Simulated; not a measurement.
# Sr2F2Bi2S4, LDA: a self-consistent calculation at fixed positions

Program: an electronic-structure code (development build), plane waves with its own PAW datasets. The cell is strained, with displaced atoms. It was generated, and needn't be a real material.

## Input

Lengths are in Å, energies in eV and positions fractional. Keys for the starting density, mixing and convergence are left out.

```yaml
crystal:
  lattice:
    - [4.041771, 0.072341, -0.009272]
    - [0.072341, 4.141001, 0.015678]
    - [-0.031401, 0.053096, 13.798688]
  atoms:
    - { symbol: Sr, position: [0.219548, 0.293418, 0.118347] }
    - { symbol: Sr, position: [0.770303, 0.66766, 0.896037] }
    - { symbol: F, position: [0.719866, 0.269555, 0.014085] }
    - { symbol: F, position: [0.295792, 0.736133, 0.003158] }
    - { symbol: Bi, position: [0.2123, 0.214027, 0.61798] }
    - { symbol: Bi, position: [0.727147, 0.778321, 0.350176] }
    - { symbol: S, position: [0.282858, 0.188585, 0.392879] }
    - { symbol: S, position: [0.780206, 0.729877, 0.615367] }
    - { symbol: S, position: [0.22009, 0.22916, 0.827389] }
    - { symbol: S, position: [0.707866, 0.71955, 0.188255] }
kpoints:
  mp_grid: { grid: [5, 4, 2], shift: [0.5, 0.5, 0.0] }
magnetization:
  spin_polarized: false
scf:
  occupations: { method: gaussian, width: 0.0114 }
  lower_state_search: "off"
hamiltonian:
  pseudopotentials: { kind: paw }
  xc: lda
basis:
  ecutwfc: 420
```

## Result

- Free energy: -36136.7469 eV per cell, -3613.6747 eV per atom (its zero depends on the PAW datasets)
- Energy extrapolated to zero smearing: -36136.7469 eV per cell
- Valence electrons: 88
- k-points at the start of the run: 20
- Spin: not polarised

Electrons near each atom are the smooth valence density's integral over a sphere (radii in Å: Sr 1.40, F 0.96, Bi 1.40, S 1.32). The spheres may overlap, only waves up to 11 Å⁻¹ are summed, and the values aren't ionic charges.

| Atom | Electrons |
|---|---|
| Sr 1 | 8.06 |
| Sr 2 | 8.10 |
| F 3 | 6.69 |
| F 4 | 6.68 |
| Bi 5 | 12.61 |
| Bi 6 | 12.93 |
| S 7 | 5.24 |
| S 8 | 5.20 |
| S 9 | 5.22 |
| S 10 | 5.51 |

Long-wave Fourier components of the smooth valence density, as the integral over the cell of the density times exp(-iG·r), in electrons:

| h k l | d, Å | Re | Im |
|---|---|---|---|
| 0 0 1 | 13.798 | 5.40 | -3.25 |
| 0 0 2 | 6.899 | 8.59 | -1.57 |
| 0 0 3 | 4.599 | 18.7 | 4.92 |
| 0 1 0 | 4.139 | -1.30 | -0.17 |
| 1 0 0 | 4.040 | -0.40 | 0.37 |
| 0 1 1 | 3.973 | 0.65 | 0.20 |
| 0 1 -1 | 3.956 | -17.4 | 1.46 |
| 1 0 -1 | 3.882 | -11.4 | -3.46 |
| 1 0 1 | 3.872 | 6.75 | 6.53 |
| 0 1 2 | 3.561 | -18.8 | -2.39 |
| 0 1 -2 | 3.537 | 14.9 | -4.27 |
| 1 0 -2 | 3.493 | 14.0 | 0.34 |
| 1 0 2 | 3.479 | -17.5 | -6.78 |
| 0 0 4 | 3.450 | -21.6 | -6.66 |

This state isn't known to be the ground state.
